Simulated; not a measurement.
# Cr4O4H4Cl4, PBE +U: a self-consistent calculation at fixed positions

Program: an electronic-structure code (development build), plane waves with its own PAW datasets. The cell is a known structure type with other elements put in, at an estimated volume. It was generated, and needn't be a real material.

## Input

Lengths are in Å, energies in eV and positions fractional. Keys for the starting density, mixing and convergence are left out.

```yaml
crystal:
  lattice:
    - [5.56286872, 0.0, 0.0]
    - [0.0, 6.68045019, 0.0]
    - [-2.58140116, 0.0, 5.56623342]
  atoms:
    - { symbol: Cr, position: [0.25375, 0.11786, 0.96807] }
    - { symbol: Cr, position: [0.24625, 0.61786, 0.03193] }
    - { symbol: Cr, position: [0.74625, 0.88214, 0.03193] }
    - { symbol: Cr, position: [0.75375, 0.38214, 0.96807] }
    - { symbol: O, position: [0.1508, 0.3525, 0.1189] }
    - { symbol: O, position: [0.3492, 0.8525, 0.8811] }
    - { symbol: O, position: [0.8492, 0.6475, 0.8811] }
    - { symbol: O, position: [0.6508, 0.1475, 0.1189] }
    - { symbol: H, position: [0.22393, 0.349412, 0.2932] }
    - { symbol: H, position: [0.27607, 0.849412, 0.7068] }
    - { symbol: H, position: [0.77607, 0.650588, 0.7068] }
    - { symbol: H, position: [0.72393, 0.150588, 0.2932] }
    - { symbol: Cl, position: [0.3218, 0.409, 0.6886] }
    - { symbol: Cl, position: [0.1782, 0.909, 0.3114] }
    - { symbol: Cl, position: [0.6782, 0.591, 0.3114] }
    - { symbol: Cl, position: [0.8218, 0.091, 0.6886] }
kpoints:
  mp_grid: { grid: [4, 3, 3], shift: [0.0, 0.0, 0.5] }
magnetization:
  spin_polarized: true
scf:
  occupations: { method: fermi_dirac }
hamiltonian:
  pseudopotentials: { kind: paw }
  xc: pbe
  hubbard:
    projectors: all-electron-ortho-atomic
    sites: [{ species: Cr, l: d, u_eff: 2.29 }]
basis:
  ecutwfc: 420
```

## Result

- Free energy: -20166.0003 eV per cell, -1260.3750 eV per atom (its zero depends on the PAW datasets)
- Energy extrapolated to zero smearing: -20166.0003 eV per cell
- Valence electrons: 112
- k-points at the start of the run: 19 (the crystal's symmetry wasn't imposed)
- Spin: collinear
- Total spin moment of the cell: about 0.0 μB

Electrons near each atom are the smooth valence density's integral over a sphere (radii in Å: Cr 1.40, O 0.95, H 0.66, Cl 1.28). The spheres may overlap, only waves up to 11 Å⁻¹ are summed, and the values aren't ionic charges. The spin moments are the program's own, from other spheres that don't overlap.

| Atom | Electrons | Spin moment, μB |
|---|---|---|
| Cr 1 | 13.56 | 3.00 |
| Cr 2 | 13.56 | 3.00 |
| Cr 3 | 13.56 | -3.00 |
| Cr 4 | 13.56 | -3.00 |
| O 5 | 5.96 | -0.01 |
| O 6 | 5.96 | -0.01 |
| O 7 | 5.96 | 0.01 |
| O 8 | 5.96 | 0.01 |
| H 9 | 1.04 | 0.00 |
| H 10 | 1.04 | 0.00 |
| H 11 | 1.04 | 0.00 |
| H 12 | 1.04 | 0.00 |
| Cl 13 | 6.32 | 0.05 |
| Cl 14 | 6.32 | 0.05 |
| Cl 15 | 6.32 | -0.05 |
| Cl 16 | 6.32 | -0.05 |

Long-wave Fourier components of the smooth valence density, as its integral over the cell times exp(-iG·r), in electrons:

| h k l | d, Å | Re | Im |
|---|---|---|---|
| 0 0 1 | 5.566 | 54.3 | 0.00 |
| 0 1 1 | 4.276 | 2.69 | 0.00 |
| 0 1 -1 | 4.276 | -2.69 | 0.00 |
| 1 1 0 | 4.027 | -1.03 | 0.00 |
| 1 -1 0 | 4.027 | -1.03 | 0.00 |
| 1 1 -1 | 3.953 | -9.70 | 0.00 |
| 1 -1 -1 | 3.953 | -9.70 | 0.00 |
| 0 2 0 | 3.340 | 4.27 | 0.00 |
| 0 2 1 | 2.864 | -2.20 | 0.00 |
| 0 2 -1 | 2.864 | -2.20 | 0.00 |
| 1 1 1 | 2.841 | -3.84 | 0.00 |
| 1 -1 1 | 2.841 | -3.84 | 0.00 |
| 1 2 0 | 2.785 | -10.3 | 0.00 |
| 1 -2 0 | 2.785 | 10.3 | 0.00 |

This state isn't known to be the ground state.
